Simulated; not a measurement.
# Se4Ge4, PBE: a self-consistent calculation at fixed positions

Program: an electronic-structure code (development build), plane waves with its own PAW datasets. The cell is disordered. It was generated, and needn't be a real material.

## Input

Lengths are in Å, energies in eV and positions fractional. Keys for the starting density, mixing and convergence are left out.

```yaml
crystal:
  lattice:
    - [5.851688, -0.511638, 0.184999]
    - [0.586308, 5.804887, -0.532209]
    - [0.649558, -0.416662, 5.711754]
  atoms:
    - { symbol: Se, position: [0.795176, 0.254535, 0.941934] }
    - { symbol: Se, position: [0.140879, 0.654538, 0.181379] }
    - { symbol: Se, position: [0.583675, 0.587484, 0.353269] }
    - { symbol: Se, position: [0.279552, 0.891614, 0.727784] }
    - { symbol: Ge, position: [0.80719, 0.040248, 0.379236] }
    - { symbol: Ge, position: [0.217135, 0.38999, 0.660775] }
    - { symbol: Ge, position: [0.37004, 0.099237, 0.20073] }
    - { symbol: Ge, position: [0.812409, 0.711162, 0.773002] }
kpoints:
  mp_grid: { grid: [3, 3, 3], shift: [0.0, 0.5, 0.5] }
magnetization:
  spin_polarized: false
scf:
  occupations: { method: fermi_dirac }
  lower_state_search: "off"
hamiltonian:
  pseudopotentials: { kind: paw }
  xc: pbe
basis:
  ecutwfc: 420
```

## Result

- Free energy: -39053.6710 eV per cell, -4881.7089 eV per atom (its zero depends on the PAW datasets)
- Energy extrapolated to zero smearing: -39053.5967 eV per cell
- Valence electrons: 120
- k-points at the start of the run: 14
- Spin: not polarised

Electrons near each atom are the smooth valence density's integral over a sphere (radii in Å: Se 1.40, Ge 1.40). The spheres may overlap, only waves up to 11 Å⁻¹ are summed, and the values aren't ionic charges.

| Atom | Electrons |
|---|---|
| Se 1 | 14.75 |
| Se 2 | 14.74 |
| Se 3 | 14.72 |
| Se 4 | 14.74 |
| Ge 5 | 12.39 |
| Ge 6 | 12.42 |
| Ge 7 | 12.42 |
| Ge 8 | 12.38 |

Long-wave Fourier components of the smooth valence density, as its integral over the cell times exp(-iG·r), in electrons:

| h k l | d, Å | Re | Im |
|---|---|---|---|
| 1 0 0 | 5.807 | 1.23 | -2.36 |
| 0 1 0 | 5.789 | -0.03 | 7.70 |
| 0 0 1 | 5.631 | -1.29 | -2.66 |
| 1 0 1 | 4.393 | 10.9 | 13.8 |
| 0 1 -1 | 4.387 | 2.23 | -6.59 |
| 1 1 0 | 4.171 | 3.75 | 1.39 |
| 1 -1 0 | 4.032 | -8.25 | -2.59 |
| 1 0 -1 | 3.765 | 5.13 | -8.27 |
| 0 1 1 | 3.758 | -0.28 | -7.98 |
| 1 -1 1 | 3.670 | -23.2 | -12.2 |
| 1 1 -1 | 3.353 | -7.21 | 8.25 |
| 1 1 1 | 3.350 | 13.5 | -9.94 |
| 1 -1 -1 | 2.990 | -23.4 | -13.1 |
| 2 0 0 | 2.904 | -38.5 | 8.26 |

This state isn't known to be the ground state.
